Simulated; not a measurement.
# Ge4Pd4, PBE: a self-consistent calculation at fixed positions

Program: an electronic-structure code (development build), plane waves with its own PAW datasets. The cell matches entry 1541126 of the Crystallography Open Database, at 0.999 times its volume per atom.

## Input

Lengths are in Å, energies in eV and positions fractional. Keys for the starting density, mixing and convergence are left out.

```yaml
crystal:
  lattice:
    - [5.77943124, 0.0, 0.0]
    - [0.0, 3.4794535, 0.0]
    - [0.0, 0.0, 6.25621932]
  atoms:
    - { symbol: Ge, position: [0.19, 0.25, 0.575] }
    - { symbol: Ge, position: [0.31, 0.75, 0.075] }
    - { symbol: Ge, position: [0.69, 0.25, 0.925] }
    - { symbol: Ge, position: [0.81, 0.75, 0.425] }
    - { symbol: Pd, position: [0.005, 0.25, 0.188], spin: 1, spin_axis: [-0.29436, 0.54975, 0.78174] }
    - { symbol: Pd, position: [0.495, 0.75, 0.688], spin: 1, spin_axis: [0.76107, -0.43093, -0.48485] }
    - { symbol: Pd, position: [0.505, 0.25, 0.312], spin: 1, spin_axis: [-0.95103, -0.29327, 0.09769] }
    - { symbol: Pd, position: [0.995, 0.75, 0.812], spin: 1, spin_axis: [0.59018, -0.79467, 0.14208] }
kpoints:
  mp_grid: { grid: [3, 5, 3], shift: [0.5, 0.5, 0.5] }
magnetization:
  noncollinear: true
  spin_orbit: false
scf:
  occupations: { method: fermi_dirac, width: 0.0166 }
hamiltonian:
  pseudopotentials: { kind: paw }
  xc: pbe
basis:
  ecutwfc: 420
```

## Result

- Free energy: -45074.8170 eV per cell, -5634.3521 eV per atom (its zero depends on the PAW datasets)
- Energy extrapolated to zero smearing: -45074.8150 eV per cell
- Valence electrons: 128
- k-points at the start of the run: 27
- Spin: spinor wavefunctions, with every site's spin moment under 0.01 μB

Electrons near each atom are the smooth valence density's integral over a sphere (radii in Å: Ge 1.40, Pd 1.40). The spheres may overlap, only waves up to 11 Å⁻¹ are summed, and the values aren't ionic charges.

| Atom | Electrons |
|---|---|
| Ge 1 | 13.08 |
| Ge 2 | 13.08 |
| Ge 3 | 13.08 |
| Ge 4 | 13.08 |
| Pd 5 | 17.62 |
| Pd 6 | 17.62 |
| Pd 7 | 17.62 |
| Pd 8 | 17.62 |

Long-wave Fourier components of the smooth valence density, as its integral over the cell times exp(-iG·r), in electrons:

| h k l | d, Å | Re | Im |
|---|---|---|---|
| 1 0 1 | 4.245 | 6.88 | 0.00 |
| 1 0 -1 | 4.245 | 6.88 | 0.00 |
| 0 0 2 | 3.128 | -11.1 | 0.00 |
| 0 1 1 | 3.041 | -25.9 | 0.00 |
| 0 1 -1 | 3.041 | 25.9 | 0.00 |
| 2 0 0 | 2.890 | 17.6 | 0.00 |
| 1 0 2 | 2.751 | -28.4 | 0.00 |
| 1 0 -2 | 2.751 | 28.4 | 0.00 |
| 1 1 1 | 2.691 | 29.4 | 0.00 |
| 1 1 -1 | 2.691 | 29.4 | 0.00 |
| 1 -1 1 | 2.691 | -29.4 | 0.00 |
| 1 -1 -1 | 2.691 | -29.4 | 0.00 |
| 2 0 1 | 2.623 | 8.69 | 0.00 |
| 2 0 -1 | 2.623 | -8.69 | 0.00 |

This state isn't known to be the ground state.
